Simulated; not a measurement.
# F8Mo2Cu2, r2SCAN +U: a self-consistent calculation at fixed positions

Program: an electronic-structure code (development build), plane waves with its own PAW datasets. The cell is a known structure type with other elements put in, at an estimated volume. It was generated, and needn't be a real material.

## Input

Lengths are in Å, energies in eV and positions fractional. Keys for the starting density, mixing and convergence are left out.

```yaml
crystal:
  lattice:
    - [5.05369685, 0.0, 0.0]
    - [-0.2315485, 5.19299784, 0.0]
    - [-0.98041635, 0.06919168, 6.17856748]
  atoms:
    - { symbol: F, position: [0.7872, 0.5738, 0.3783] }
    - { symbol: F, position: [0.2128, 0.4262, 0.6217] }
    - { symbol: Mo, position: [0.03598, 0.25649, 0.32487] }
    - { symbol: Mo, position: [0.96402, 0.74351, 0.67513] }
    - { symbol: F, position: [0.2202, 0.953, 0.4055] }
    - { symbol: F, position: [0.7798, 0.047, 0.5945] }
    - { symbol: Cu, position: [0.48962, 0.24404, 0.84441] }
    - { symbol: Cu, position: [0.51038, 0.75596, 0.15559] }
    - { symbol: F, position: [0.2496, 0.4282, 0.1465] }
    - { symbol: F, position: [0.7504, 0.5718, 0.8535] }
    - { symbol: F, position: [0.7348, 0.1009, 0.1212] }
    - { symbol: F, position: [0.2652, 0.8991, 0.8788] }
kpoints:
  mp_grid: { grid: [4, 4, 3], shift: [0.5, 0.0, 0.5] }
magnetization:
  spin_polarized: false
scf:
  occupations: { method: fermi_dirac, width: 0.0268 }
  lower_state_search: "off"
hamiltonian:
  pseudopotentials: { kind: paw }
  xc: r2scan
  hubbard: { projectors: atomic, sites: [{ species: Cu, l: d, u_eff: 6.01 }] }
basis:
  ecutwfc: 500
```

## Result

- Free energy: -29670.4782 eV per cell, -2472.5399 eV per atom (its zero depends on the PAW datasets)
- Energy extrapolated to zero smearing: -29670.4514 eV per cell
- Valence electrons: 122
- k-points at the start of the run: 24
- Spin: not polarised

Electrons near each atom are the smooth valence density's integral over a sphere (radii in Å: F 0.96, Mo 1.40, Cu 1.40). The spheres may overlap, only waves up to 11 Å⁻¹ are summed, and the values aren't ionic charges.

| Atom | Electrons |
|---|---|
| F 1 | 6.76 |
| F 2 | 6.76 |
| Mo 3 | 13.07 |
| Mo 4 | 13.07 |
| F 5 | 6.78 |
| F 6 | 6.78 |
| Cu 7 | 18.34 |
| Cu 8 | 18.34 |
| F 9 | 6.79 |
| F 10 | 6.79 |
| F 11 | 6.78 |
| F 12 | 6.78 |

Eigenvalues of the Hubbard occupation matrices (for one spin):

- Cu 7 3d: 0.99 0.99 1.00 1.00 1.00
- Cu 8 3d: 0.99 0.99 1.00 1.00 1.00

Long-wave Fourier components of the smooth valence density, as its integral over the cell times exp(-iG·r), in electrons:

| h k l | d, Å | Re | Im |
|---|---|---|---|
| 0 0 1 | 6.179 | 6.15 | 0.00 |
| 1 0 0 | 4.987 | -8.77 | 0.00 |
| 1 0 -1 | 4.215 | -29.8 | 0.00 |
| 0 1 1 | 3.997 | 5.95 | 0.00 |
| 0 1 -1 | 3.954 | -6.63 | 0.00 |
| 1 -1 0 | 3.675 | 2.82 | 0.00 |
| 1 0 1 | 3.615 | -31.7 | 0.00 |
| 1 1 0 | 3.523 | -9.02 | 0.00 |
| 1 -1 -1 | 3.345 | -44.4 | 0.00 |
| 1 1 -1 | 3.205 | 37.9 | 0.00 |
| 0 0 2 | 3.089 | -18.3 | 0.00 |
| 1 -1 1 | 3.001 | 33.7 | 0.00 |
| 1 1 1 | 2.934 | -31.5 | 0.00 |
| 1 0 -2 | 2.832 | -1.01 | 0.00 |

This state isn't known to be the ground state.
